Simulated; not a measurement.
# GdRh5, PBE: a self-consistent calculation at fixed positions

Program: an electronic-structure code (development build), plane waves with its own PAW datasets. The cell matches entry 1523670 of the Crystallography Open Database, at 0.977 times its volume per atom.

## Input

Lengths are in Å, energies in eV and positions fractional. Keys for the starting density, mixing and convergence are left out.

```yaml
crystal:
  lattice:
    - [5.12863878, 0.0, 0.0]
    - [-2.56431939, 4.44153218, 0.0]
    - [0.0, 0.0, 4.27320406]
  symmetry: { detect: false, time_reversal: true }
  atoms:
    - { symbol: Gd, position: [0.0, 0.0, 0.0], spin: 7.0 }
    - { symbol: Rh, position: [0.5, 0.0, 0.5], spin: 1.0 }
    - { symbol: Rh, position: [0.5, 0.5, 0.5], spin: 1.0 }
    - { symbol: Rh, position: [0.0, 0.5, 0.5], spin: 1.0 }
    - { symbol: Rh, position: [0.3333, 0.6667, 0.0], spin: 1.0 }
    - { symbol: Rh, position: [0.6666, 0.3333, 0.0], spin: 1.0 }
kpoints:
  mp_grid: { grid: [4, 4, 4], shift: [0.0, 0.0, 0.0] }
magnetization:
  spin_polarized: true
scf:
  occupations: { method: fermi_dirac }
  lower_state_search: "off"
hamiltonian:
  pseudopotentials: { kind: paw }
  xc: pbe
basis:
  ecutwfc: 420
```

## Result

- Free energy: -41348.3168 eV per cell, -6891.3861 eV per atom (its zero depends on the PAW datasets)
- Energy extrapolated to zero smearing: -41348.1998 eV per cell
- Valence electrons: 103
- k-points at the start of the run: 36
- Spin: collinear
- Total spin moment of the cell: about 6.9 μB

Electrons near each atom are the smooth valence density's integral over a sphere (radii in Å: Gd 1.40, Rh 1.40). The spheres may overlap, only waves up to 11 Å⁻¹ are summed, and the values aren't ionic charges. The spin moments are the program's own, from other spheres that don't overlap.

| Atom | Electrons | Spin moment, μB |
|---|---|---|
| Gd 1 | 15.75 | 6.93 |
| Rh 2 | 16.55 | -0.04 |
| Rh 3 | 16.54 | -0.04 |
| Rh 4 | 16.54 | -0.04 |
| Rh 5 | 16.50 | -0.01 |
| Rh 6 | 16.50 | -0.01 |

Long-wave Fourier components of the smooth valence density, as its integral over the cell times exp(-iG·r), in electrons:

| h k l | d, Å | Re | Im |
|---|---|---|---|
| 0 1 0 | 4.441 | -13.6 | 0.00 |
| 1 0 0 | 4.441 | -13.6 | 0.00 |
| 1 -1 0 | 4.441 | -13.6 | 0.00 |
| 0 1 1 | 3.079 | 10.6 | 0.00 |
| 0 1 -1 | 3.079 | 10.6 | 0.00 |
| 1 0 1 | 3.079 | 10.6 | 0.00 |
| 1 0 -1 | 3.079 | 10.6 | 0.00 |
| 1 -1 1 | 3.079 | 10.6 | 0.00 |
| 1 -1 -1 | 3.079 | 10.6 | 0.00 |
| 1 1 0 | 2.564 | 17.9 | 0.01 |
| 1 -2 0 | 2.564 | 17.9 | 0.01 |
| 2 -1 0 | 2.564 | 17.9 | 0.01 |
| 0 2 0 | 2.221 | 22.9 | 0.00 |
| 2 0 0 | 2.221 | 22.9 | 0.00 |

This state isn't known to be the ground state.
